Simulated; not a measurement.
# P2Li6, r2SCAN: a self-consistent calculation at fixed positions

Program: an electronic-structure code (development build), plane waves with its own PAW datasets. The cell is a known structure type with other elements put in, at an estimated volume. It was generated, and needn't be a real material.

## Input

Lengths are in Å, energies in eV and positions fractional. Keys for the starting density, mixing and convergence are left out.

```yaml
crystal:
  lattice:
    - [2.160171, 3.741523, 0.0]
    - [-2.160171, 3.741523, 0.0]
    - [0.0, 0.0, 7.691332]
  atoms:
    - { symbol: P, position: [0.3333, 0.3334, 0.25], spin: 0.125 }
    - { symbol: P, position: [0.6666, 0.6667, 0.75], spin: 0.125 }
    - { symbol: Li, position: [0.0, 0.0, 0.25], spin: 0.125 }
    - { symbol: Li, position: [0.0, 0.0, 0.75], spin: 0.125 }
    - { symbol: Li, position: [0.3333, 0.3334, 0.597], spin: 0.125 }
    - { symbol: Li, position: [0.6666, 0.6667, 0.097], spin: 0.125 }
    - { symbol: Li, position: [0.3333, 0.3334, 0.903], spin: 0.125 }
    - { symbol: Li, position: [0.6667, 0.6667, 0.403], spin: 0.125 }
kpoints:
  mp_grid: { grid: [5, 5, 3], shift: [0.0, 0.0, 0.0] }
magnetization:
  spin_polarized: true
scf:
  occupations: { method: fermi_dirac, width: 0.0721 }
hamiltonian:
  pseudopotentials: { kind: paw }
  xc: r2scan
basis:
  ecutwfc: 500
total_charge: -1.0
```

## Result

- Free energy: -2750.4174 eV per cell, -343.8022 eV per atom (its zero depends on the PAW datasets)
- Energy extrapolated to zero smearing: -2750.4007 eV per cell
- Valence electrons: 29
- k-points at the start of the run: 38
- Spin: collinear
- Total spin moment of the cell: about 0.7 μB

Electrons near each atom are the smooth valence density's integral over a sphere (radii in Å: P 1.39, Li 1.40). The spheres may overlap, only waves up to 11 Å⁻¹ are summed, and the values aren't ionic charges. The spin moments are the program's own, from other spheres that don't overlap.

| Atom | Electrons | Spin moment, μB |
|---|---|---|
| P 1 | 4.56 | 0.02 |
| P 2 | 4.56 | 0.02 |
| Li 3 | 2.95 | 0.03 |
| Li 4 | 2.95 | 0.03 |
| Li 5 | 2.76 | 0.01 |
| Li 6 | 2.76 | 0.01 |
| Li 7 | 2.76 | 0.01 |
| Li 8 | 2.76 | 0.01 |

Long-wave Fourier components of the smooth valence density, as its integral over the cell times exp(-iG·r), in electrons:

| h k l | d, Å | Re | Im |
|---|---|---|---|
| 0 0 2 | 3.846 | -6.96 | 0.00 |
| 0 1 0 | 3.741 | -2.67 | 0.00 |
| 1 0 0 | 3.741 | -2.67 | 0.00 |
| 1 1 0 | 3.741 | -2.67 | 0.00 |
| 0 1 1 | 3.365 | -0.17 | 0.00 |
| 0 1 -1 | 3.365 | 0.17 | 0.00 |
| 1 0 1 | 3.365 | -0.17 | 0.00 |
| 1 0 -1 | 3.365 | 0.17 | 0.00 |
| 1 1 1 | 3.365 | 0.17 | 0.00 |
| 1 1 -1 | 3.365 | -0.17 | 0.00 |
| 0 1 2 | 2.682 | -3.30 | 0.00 |
| 0 1 -2 | 2.682 | -3.30 | 0.00 |
| 1 0 2 | 2.682 | -3.30 | 0.00 |
| 1 0 -2 | 2.682 | -3.30 | 0.00 |

A later search on this cell and these settings reached a state 1.2 meV per atom lower, so the state above isn't the ground state.
